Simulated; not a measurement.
# Ba4Ge2GaN2, a composed functional: a self-consistent calculation at fixed positions

Program: an electronic-structure code (development build), plane waves with its own PAW datasets. The cell is a crystal's, with a point defect. It was generated, and needn't be a real material.

## Input

Lengths are in Å, energies in eV and positions fractional. Keys for the starting density, mixing and convergence are left out.

```yaml
crystal:
  lattice:
    - [7.485564, -0.002838, 0.010232]
    - [-0.001648, 4.350244, -0.001141]
    - [-3.098215, -0.00121, 9.061621]
  atoms:
    - { symbol: Ba, position: [0.799417, 0.258719, 0.03642] }
    - { symbol: Ba, position: [0.204335, 0.751008, 0.961142] }
    - { symbol: Ba, position: [0.814643, 0.240233, 0.613189] }
    - { symbol: Ba, position: [0.183477, 0.760509, 0.377824] }
    - { symbol: Ge, position: [0.333518, 0.251849, 0.70223] }
    - { symbol: Ge, position: [0.656144, 0.755161, 0.296522] }
    - { symbol: Ga, position: [0.456897, 0.236478, 0.240243] }
    - { symbol: "N", position: [0.183243, 0.252025, 0.172677] }
    - { symbol: "N", position: [0.814152, 0.750725, 0.824608] }
kpoints:
  mp_grid: { grid: [2, 3, 1], shift: [0, 0, 0] }
magnetization:
  spin_polarized: false
scf:
  occupations: { method: fermi_dirac, width: 0.0781 }
hamiltonian:
  pseudopotentials: { kind: paw }
  xc: { exchange: pbesol, correlation: pbesol, exx: { coeff: 0.293 } }
total_charge: 1
basis:
  ecutwfc: 420
```

## Result

The hybrid ran on the mesh above. Its free energy and density were then corrected to a 3×4×2 mesh, by adding the change that a PBEsol run showed between the two meshes.

- Free energy: -36644.4160 eV per cell, -4071.6018 eV per atom (its zero depends on the PAW datasets)
- Valence electrons: 90
- k-points at the start of the run: 4
- Spin: not polarised

Electrons near each atom are the smooth valence density's integral over a sphere (radii in Å: Ba 1.40, Ge 1.40, Ga 1.40, N 1.02). The spheres may overlap, only waves up to 11 Å⁻¹ are summed, and the values aren't ionic charges.

| Atom | Electrons |
|---|---|
| Ba 1 | 7.33 |
| Ba 2 | 7.33 |
| Ba 3 | 7.28 |
| Ba 4 | 7.30 |
| Ge 5 | 12.45 |
| Ge 6 | 12.75 |
| Ga 7 | 12.16 |
| N 8 | 4.65 |
| N 9 | 4.41 |

Long-wave Fourier components of the smooth valence density, as its integral over the cell times exp(-iG·r), in electrons:

| h k l | d, Å | Re | Im |
|---|---|---|---|
| 0 0 1 | 9.066 | 1.59 | -12.5 |
| 1 0 0 | 7.086 | -10.5 | -3.56 |
| 1 0 -1 | 6.734 | 1.27 | -12.2 |
| 1 0 1 | 4.873 | 8.73 | 10.7 |
| 1 0 -2 | 4.540 | 24.1 | 2.53 |
| 0 0 2 | 4.533 | -23.6 | -1.20 |
| 0 1 0 | 4.350 | 1.57 | -10.3 |
| 0 1 -1 | 3.923 | -8.65 | 0.73 |
| 0 1 1 | 3.921 | 7.16 | -1.77 |
| 2 0 -1 | 3.733 | 20.2 | 10.3 |
| 1 -1 0 | 3.709 | 10.1 | -8.84 |
| 1 1 0 | 3.706 | -11.8 | 8.74 |
| 1 -1 -1 | 3.655 | -6.31 | 0.23 |
| 1 1 -1 | 3.653 | 6.67 | -3.16 |

This state isn't known to be the ground state.
